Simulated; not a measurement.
# HgIn, a composed functional: a self-consistent calculation at fixed positions

Program: an electronic-structure code (development build), plane waves with its own PAW datasets. The cell is a known structure type with other elements put in, then strained and with its atoms displaced. It was generated, and needn't be a real material.

## Input

Lengths are in Å, energies in eV and positions fractional. Keys for the starting density, mixing and convergence are left out.

```yaml
crystal:
  lattice:
    - [-0.057581, 3.205957, 3.123953]
    - [3.235577, -0.069888, 3.13626]
    - [3.158513, 3.1412, 0.007175]
  atoms:
    - { symbol: Hg, position: [0.280383, 0.292892, 0.258187] }
    - { symbol: In, position: [0.015455, 0.955362, 0.989076] }
kpoints:
  mp_grid: { grid: [3, 3, 3], shift: [0, 0, 0] }
magnetization:
  spin_polarized: false
scf:
  occupations: { method: gaussian, width: 0.0258 }
hamiltonian:
  pseudopotentials: { kind: paw }
  xc:
    exchange: pbe
    correlation: pbe
    exx: { coeff: 0.361, omega: 0.269 }
basis:
  ecutwfc: 420
```

## Result

The hybrid ran on the mesh above. Its free energy and density were then corrected to a 5×5×5 mesh, by adding the change that a PBE run showed between the two meshes.

- Free energy: -19420.7663 eV per cell, -9710.3832 eV per atom (its zero depends on the PAW datasets)
- Valence electrons: 33
- k-points at the start of the run: 14
- Spin: not polarised

Electrons near each atom are the smooth valence density's integral over a sphere (radii in Å: Hg 1.40, In 1.40). The spheres may overlap, only waves up to 11 Å⁻¹ are summed, and the values aren't ionic charges.

| Atom | Electrons |
|---|---|
| Hg 1 | 18.72 |
| In 2 | 11.50 |

Long-wave Fourier components of the smooth valence density, as its integral over the cell times exp(-iG·r), in electrons:

| h k l | d, Å | Re | Im |
|---|---|---|---|
| 0 1 0 | 3.738 | 4.59 | -11.6 |
| 1 0 0 | 3.719 | 6.02 | -15.1 |
| 1 1 1 | 3.634 | 15.5 | 14.7 |
| 0 0 1 | 3.623 | 7.89 | -13.7 |
| 0 1 1 | 3.224 | -5.03 | 6.91 |
| 1 0 1 | 3.206 | -4.83 | 2.92 |
| 1 1 0 | 3.127 | -3.90 | 7.16 |
| 1 -1 0 | 2.322 | 14.9 | -1.36 |
| 1 2 1 | 2.251 | 11.4 | -3.64 |
| 0 1 -1 | 2.240 | 14.3 | -0.82 |
| 1 0 -1 | 2.237 | 14.5 | -2.18 |
| 2 1 1 | 2.237 | 12.5 | -5.06 |
| 1 1 2 | 2.227 | 13.0 | -3.11 |
| 0 2 1 | 1.964 | 7.95 | 8.99 |

This state isn't known to be the ground state.
